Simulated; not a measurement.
# U2S4, PBEsol with spin-orbit coupling: a self-consistent calculation at fixed positions

Program: an electronic-structure code (development build), plane waves with its own PAW datasets. The cell is a known structure type with other elements put in, at an estimated volume. It was generated, and needn't be a real material.

## Input

Lengths are in Å, energies in eV and positions fractional. Keys for the starting density, mixing and convergence are left out.

```yaml
crystal:
  lattice:
    - [3.164559, 6.329118, 3.164559]
    - [3.164559, 0.0, 3.164559]
    - [-3.164559, 0.0, 3.164559]
  atoms:
    - { symbol: U, position: [0.0, 0.0, 0.0], spin: 2, spin_axis: [-0.10655, -0.98583, -0.12955] }
    - { symbol: U, position: [0.5, 0.0, 0.5], spin: 2, spin_axis: [-0.10655, -0.98583, -0.12955] }
    - { symbol: S, position: [0.25, 0.25, 0.0] }
    - { symbol: S, position: [0.75, 0.25, 0.5] }
    - { symbol: S, position: [0.25, 0.75, 0.5] }
    - { symbol: S, position: [0.75, 0.75, 0.0] }
kpoints:
  mp_grid: { grid: [3, 5, 4], shift: [0.5, 0.5, 0.5] }
magnetization:
  noncollinear: true
  spin_orbit: true
scf:
  occupations: { method: fermi_dirac }
hamiltonian:
  pseudopotentials: { kind: paw_fr }
  xc: pbesol
basis:
  ecutwfc: 420
```

## Result

- Free energy: -31526.4409 eV per cell, -5254.4068 eV per atom (its zero depends on the PAW datasets)
- Energy extrapolated to zero smearing: -31526.2642 eV per cell
- Valence electrons: 52
- k-points at the start of the run: 30
- Spin: spinor wavefunctions
- Total spin moment of the cell: about (1.8, -1.9, -1.9) μB

Electrons near each atom are the smooth valence density's integral over a sphere (radii in Å: U 1.40, S 1.32). The spheres may overlap, only waves up to 11 Å⁻¹ are summed, and the values aren't ionic charges. The spin moments are the program's own, under a smooth weight round each atom that overlaps its neighbours', so an atom can show some of a neighbour's spin and they needn't add up to the total.

| Atom | Electrons | Spin moment (x, y, z), μB |
|---|---|---|
| U 1 | 10.94 | 0.75, -0.77, -0.76 |
| U 2 | 10.94 | 0.75, -0.77, -0.76 |
| S 3 | 5.51 | -0.01, 0.01, 0.01 |
| S 4 | 5.51 | -0.01, 0.01, 0.01 |
| S 5 | 5.51 | -0.01, 0.01, 0.01 |
| S 6 | 5.51 | -0.01, 0.01, 0.01 |

Long-wave Fourier components of the smooth valence density, as the integral over the cell of the density times exp(-iG·r), in electrons:

| h k l | d, Å | Re | Im |
|---|---|---|---|
| 0 1 0 | 3.654 | 14.5 | 0.00 |
| 1 0 1 | 3.654 | 14.4 | 0.00 |
| 1 0 -1 | 3.654 | 14.5 | 0.00 |
| 2 1 0 | 3.654 | 14.5 | 0.00 |
| 1 1 1 | 3.165 | 0.32 | 0.00 |
| 1 1 -1 | 3.165 | 0.32 | 0.00 |
| 2 0 0 | 3.165 | 0.32 | 0.00 |
| 0 0 2 | 2.238 | 11.1 | 0.00 |
| 1 -1 1 | 2.238 | 11.1 | 0.00 |
| 1 -1 -1 | 2.238 | 11.1 | 0.00 |
| 2 2 0 | 2.238 | 11.1 | 0.00 |
| 3 1 1 | 2.238 | 11.1 | 0.00 |
| 3 1 -1 | 2.238 | 11.1 | 0.00 |
| 0 1 2 | 1.908 | 3.39 | 0.00 |

This state isn't known to be the ground state. An open f shell has many self-consistent states, and a run often ends in a higher one.
